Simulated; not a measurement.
# Ba2Ti2O6, r2SCAN: a self-consistent calculation at fixed positions

Program: an electronic-structure code (development build), plane waves with its own PAW datasets. The cell matches entry 9016084 of the Crystallography Open Database, at 0.986 times its volume per atom.

## Input

Lengths are in Å, energies in eV and positions fractional. Keys for the starting density, mixing and convergence are left out.

```yaml
crystal:
  lattice:
    - [-3.96600983, -2.82416811, 2.83287838]
    - [0.0, 0.0, 5.66575677]
    - [-3.96600983, 2.82416811, 2.83287838]
  atoms:
    - { symbol: Ba, position: [0.0, 0.0, 0.0] }
    - { symbol: Ba, position: [0.5, 0.5, 0.5] }
    - { symbol: Ti, position: [0.25, 0.2579, 0.25] }
    - { symbol: Ti, position: [0.75, 0.7579, 0.75] }
    - { symbol: O, position: [0.0, 0.4921, 0.0] }
    - { symbol: O, position: [0.5, 0.9921, 0.5] }
    - { symbol: O, position: [0.4956, 0.49811, 0.0044] }
    - { symbol: O, position: [0.9956, 0.99811, 0.5044] }
    - { symbol: O, position: [0.0044, 0.49811, 0.4956] }
    - { symbol: O, position: [0.5044, 0.99811, 0.9956] }
kpoints:
  mp_grid: { grid: [4, 4, 4], shift: [0.0, 0.0, 0.0] }
magnetization:
  spin_polarized: false
scf:
  occupations: { method: fermi_dirac }
hamiltonian:
  pseudopotentials: { kind: paw }
  xc: r2scan
basis:
  ecutwfc: 500
```

## Result

- Free energy: -20367.5901 eV per cell, -2036.7590 eV per atom (its zero depends on the PAW datasets)
- Energy extrapolated to zero smearing: -20367.5901 eV per cell
- Valence electrons: 80
- k-points at the start of the run: 18
- Spin: not polarised

Electrons near each atom are the smooth valence density's integral over a sphere (radii in Å: Ba 1.40, Ti 1.40, O 0.95). The spheres may overlap, only waves up to 11 Å⁻¹ are summed, and the values aren't ionic charges.

| Atom | Electrons |
|---|---|
| Ba 1 | 7.45 |
| Ba 2 | 7.45 |
| Ti 3 | 11.71 |
| Ti 4 | 11.71 |
| O 5 | 5.75 |
| O 6 | 5.75 |
| O 7 | 5.75 |
| O 8 | 5.75 |
| O 9 | 5.75 |
| O 10 | 5.75 |

Long-wave Fourier components of the smooth valence density, as its integral over the cell times exp(-iG·r), in electrons:

| h k l | d, Å | Re | Im |
|---|---|---|---|
| 0 1 1 | 4.000 | -17.0 | 0.93 |
| 1 1 0 | 4.000 | -17.0 | 0.93 |
| 1 0 1 | 3.966 | -17.0 | 0.00 |
| 1 2 1 | 2.833 | 10.9 | -0.94 |
| 1 0 -1 | 2.824 | 10.9 | 0.00 |
| 1 1 2 | 2.816 | 10.9 | -1.61 |
| 2 1 1 | 2.816 | 10.9 | -1.61 |
| 0 1 -1 | 2.816 | 10.9 | -1.61 |
| 1 -1 0 | 2.816 | 10.9 | 1.61 |
| 2 2 2 | 2.305 | 14.2 | 2.23 |
| 0 2 0 | 2.305 | 14.2 | 2.23 |
| 0 0 2 | 2.300 | 14.1 | 0.00 |
| 2 0 0 | 2.300 | 14.1 | 0.00 |
| 0 2 2 | 2.000 | 29.6 | -0.02 |

This state isn't known to be the ground state.
